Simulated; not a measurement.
# Pb2O7N2Br2, a composed functional: a self-consistent calculation at fixed positions

Program: an electronic-structure code (development build), plane waves with its own PAW datasets. The cell is a known structure type with other elements put in, at an estimated volume, with no exact symmetry. It was generated, and needn't be a real material.

## Input

Lengths are in Å, energies in eV and positions fractional. Keys for the starting density, mixing and convergence are left out.

```yaml
crystal:
  lattice:
    - [-5.65339671, -0.0200787, 0.00650341]
    - [-0.00617425, -0.02375599, 5.35953249]
    - [0.02614895, 8.16745515, 2.64332704]
  atoms:
    - { symbol: Pb, position: [0.002068, 0.121757, 0.755667] }
    - { symbol: Pb, position: [0.997295, 0.876361, 0.240972] }
    - { symbol: O, position: [0.500723, 0.292097, 0.763064] }
    - { symbol: O, position: [0.501577, 0.056837, 0.236495] }
    - { symbol: O, position: [0.284355, 0.672394, 0.623018] }
    - { symbol: O, position: [0.709463, 0.303348, 0.373786] }
    - { symbol: O, position: [0.715968, 0.677348, 0.624769] }
    - { symbol: O, position: [0.285949, 0.302873, 0.377409] }
    - { symbol: "N", position: [0.503149, 0.547286, 0.680379] }
    - { symbol: "N", position: [0.502595, 0.231093, 0.321322] }
    - { symbol: Br, position: [0.750959, 0.76179, 0.999195] }
    - { symbol: Br, position: [0.25056, 0.762896, 0.996761] }
    - { symbol: O, position: [0.001802, 0.279287, 0.003347] }
kpoints:
  mp_grid: { grid: [3, 4, 3], shift: [0.0, 0.0, 0.5] }
magnetization:
  spin_polarized: false
scf:
  occupations: { method: fermi_dirac }
  lower_state_search: "off"
hamiltonian:
  pseudopotentials: { kind: paw }
  xc:
    exchange: { pbe: { weight: 1.0, kappa: 0.846, mu: 0.2531 } }
    correlation: { pbe: { weight: 1.0, beta: 0.03 } }
basis:
  ecutwfc: 420
```

## Result

- Free energy: -34397.4817 eV per cell, -2645.9601 eV per atom (its zero depends on the PAW datasets)
- Energy extrapolated to zero smearing: -34397.3775 eV per cell
- Valence electrons: 94
- k-points at the start of the run: 19
- Spin: not polarised

Electrons near each atom are the smooth valence density's integral over a sphere (radii in Å: Pb 1.40, O 0.95, N 1.02, Br 1.40). The spheres may overlap, only waves up to 11 Å⁻¹ are summed, and the values aren't ionic charges.

| Atom | Electrons |
|---|---|
| Pb 1 | 11.78 |
| Pb 2 | 11.80 |
| O 3 | 5.74 |
| O 4 | 5.73 |
| O 5 | 5.60 |
| O 6 | 5.71 |
| O 7 | 5.62 |
| O 8 | 5.61 |
| N 9 | 5.56 |
| N 10 | 5.67 |
| Br 11 | 6.05 |
| Br 12 | 6.05 |
| O 13 | 5.34 |

Long-wave Fourier components of the smooth valence density, as its integral over the cell times exp(-iG·r), in electrons:

| h k l | d, Å | Re | Im |
|---|---|---|---|
| 0 0 1 | 8.179 | -0.13 | 0.03 |
| 1 0 0 | 5.653 | 3.57 | 0.15 |
| 0 1 0 | 5.106 | 6.95 | -5.77 |
| 0 1 1 | 5.080 | 7.55 | -5.40 |
| 1 0 -1 | 4.666 | 11.9 | -0.01 |
| 1 0 1 | 4.635 | 12.6 | 0.13 |
| 0 0 2 | 4.090 | -19.5 | -0.38 |
| 0 1 -1 | 3.839 | 8.79 | 14.1 |
| 0 1 2 | 3.805 | 8.20 | 13.8 |
| 1 1 0 | 3.798 | 13.0 | 4.60 |
| 1 -1 0 | 3.781 | 13.6 | -4.34 |
| 1 -1 -1 | 3.779 | 13.0 | -4.23 |
| 1 1 1 | 3.778 | 13.5 | 3.80 |
| 1 0 -2 | 3.325 | 1.33 | 0.25 |

This state isn't known to be the ground state.
